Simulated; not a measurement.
# Ru2Ga2Gd2, a composed functional: a self-consistent calculation at fixed positions

Program: an electronic-structure code (development build), plane waves with its own PAW datasets. The cell is a known structure type with other elements put in, at an estimated volume. It was generated, and needn't be a real material.

## Input

Lengths are in Å, energies in eV and positions fractional. Keys for the starting density, mixing and convergence are left out.

```yaml
crystal:
  lattice:
    - [4.292864, 0.0, 0.0]
    - [0.0, 4.292864, 0.0]
    - [0.0, 0.0, 6.775175]
  atoms:
    - { symbol: Ru, position: [0.75, 0.25, 0.0] }
    - { symbol: Ru, position: [0.25, 0.75, 0.0] }
    - { symbol: Ga, position: [0.25, 0.25, 0.175] }
    - { symbol: Ga, position: [0.75, 0.75, 0.825] }
    - { symbol: Gd, position: [0.25, 0.25, 0.679] }
    - { symbol: Gd, position: [0.75, 0.75, 0.321] }
kpoints:
  mp_grid: { grid: [4, 4, 3], shift: [0.5, 0.5, 0.0] }
magnetization:
  spin_polarized: false
scf:
  occupations: { method: methfessel_paxton, width: 0.0897 }
hamiltonian:
  pseudopotentials: { kind: paw }
  xc: { exchange: r2scan, correlation: pbesol }
basis:
  ecutwfc: 500
```

## Result

- Free energy: -38089.3889 eV per cell, -6348.2315 eV per atom (its zero depends on the PAW datasets)
- Energy extrapolated to zero smearing: -38089.3890 eV per cell
- Valence electrons: 94
- k-points at the start of the run: 24 (the crystal's symmetry wasn't imposed)
- Spin: not polarised

Electrons near each atom are the smooth valence density's integral over a sphere (radii in Å: Ru 1.40, Ga 1.40, Gd 1.40). The spheres may overlap, only waves up to 11 Å⁻¹ are summed, and the values aren't ionic charges.

| Atom | Electrons |
|---|---|
| Ru 1 | 15.39 |
| Ru 2 | 15.39 |
| Ga 3 | 12.57 |
| Ga 4 | 12.57 |
| Gd 5 | 15.88 |
| Gd 6 | 15.88 |

Long-wave Fourier components of the smooth valence density, as its integral over the cell times exp(-iG·r), in electrons:

| h k l | d, Å | Re | Im |
|---|---|---|---|
| 0 0 1 | 6.775 | 26.2 | 0.00 |
| 0 1 1 | 3.626 | 4.00 | 0.00 |
| 0 1 -1 | 3.626 | -4.00 | 0.00 |
| 1 0 1 | 3.626 | 4.00 | 0.00 |
| 1 0 -1 | 3.626 | -4.00 | 0.00 |
| 0 0 2 | 3.388 | -4.76 | 0.00 |
| 1 1 0 | 3.035 | -20.1 | 0.00 |
| 1 -1 0 | 3.035 | 20.1 | 0.00 |
| 1 1 1 | 2.770 | 18.6 | 0.00 |
| 1 1 -1 | 2.770 | 18.6 | 0.00 |
| 1 -1 1 | 2.770 | -18.6 | 0.00 |
| 1 -1 -1 | 2.770 | -18.6 | 0.00 |
| 0 1 2 | 2.659 | -28.4 | 0.00 |
| 0 1 -2 | 2.659 | 28.4 | 0.00 |

This state isn't known to be the ground state.
